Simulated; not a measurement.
# NbO3Ca, PBE: a self-consistent calculation at fixed positions

Program: an electronic-structure code (development build), plane waves with its own PAW datasets. The cell is a known structure type with other elements put in, at an estimated volume. It was generated, and needn't be a real material.

## Input

Lengths are in Å, energies in eV and positions fractional. Keys for the starting density, mixing and convergence are left out.

```yaml
crystal:
  lattice:
    - [4.20689322, 0.0, 0.0]
    - [0.0, 4.20689322, 0.0]
    - [0.0, 0.0, 4.20689322]
  atoms:
    - { symbol: Nb, position: [0.0, 0.0, 0.0], spin: 1.0 }
    - { symbol: O, position: [0.5, 0.0, 0.0] }
    - { symbol: O, position: [0.0, 0.5, 0.0] }
    - { symbol: O, position: [0.0, 0.0, 0.5] }
    - { symbol: Ca, position: [0.5, 0.5, 0.5] }
kpoints:
  mp_grid: { grid: [4, 4, 4], shift: [0.0, 0.0, 0.0] }
magnetization:
  spin_polarized: true
scf:
  occupations: { method: fermi_dirac, width: 0.0649 }
hamiltonian:
  pseudopotentials: { kind: paw }
  xc: pbe
basis:
  ecutwfc: 420
```

## Result

- Free energy: -8076.9759 eV per cell, -1615.3952 eV per atom (its zero depends on the PAW datasets)
- Energy extrapolated to zero smearing: -8076.9636 eV per cell
- Valence electrons: 41
- k-points at the start of the run: 10
- Spin: collinear
- Total spin moment of the cell: about 0.6 μB

Electrons near each atom are the smooth valence density's integral over a sphere (radii in Å: Nb 1.40, O 0.95, Ca 1.40). The spheres may overlap, only waves up to 11 Å⁻¹ are summed, and the values aren't ionic charges. The spin moments are the program's own, from other spheres that don't overlap.

| Atom | Electrons | Spin moment, μB |
|---|---|---|
| Nb 1 | 11.50 | 0.30 |
| O 2 | 5.65 | 0.01 |
| O 3 | 5.65 | 0.01 |
| O 4 | 5.65 | 0.01 |
| Ca 5 | 8.19 | 0.01 |

Long-wave Fourier components of the smooth valence density, as the integral over the cell of the density times exp(-iG·r), in electrons:

| h k l | d, Å | Re | Im |
|---|---|---|---|
| 0 0 1 | 4.207 | 7.22 | 0.00 |
| 0 1 0 | 4.207 | 7.22 | 0.00 |
| 1 0 0 | 4.207 | 7.22 | 0.00 |
| 0 1 1 | 2.975 | 7.62 | 0.00 |
| 0 1 -1 | 2.975 | 7.62 | 0.00 |
| 1 0 1 | 2.975 | 7.62 | 0.00 |
| 1 0 -1 | 2.975 | 7.62 | 0.00 |
| 1 1 0 | 2.975 | 7.62 | 0.00 |
| 1 -1 0 | 2.975 | 7.62 | 0.00 |
| 1 1 1 | 2.429 | -10.8 | 0.00 |
| 1 1 -1 | 2.429 | -10.8 | 0.00 |
| 1 -1 1 | 2.429 | -10.8 | 0.00 |
| 1 -1 -1 | 2.429 | -10.8 | 0.00 |
| 0 0 2 | 2.103 | 17.6 | 0.00 |

This state isn't known to be the ground state.
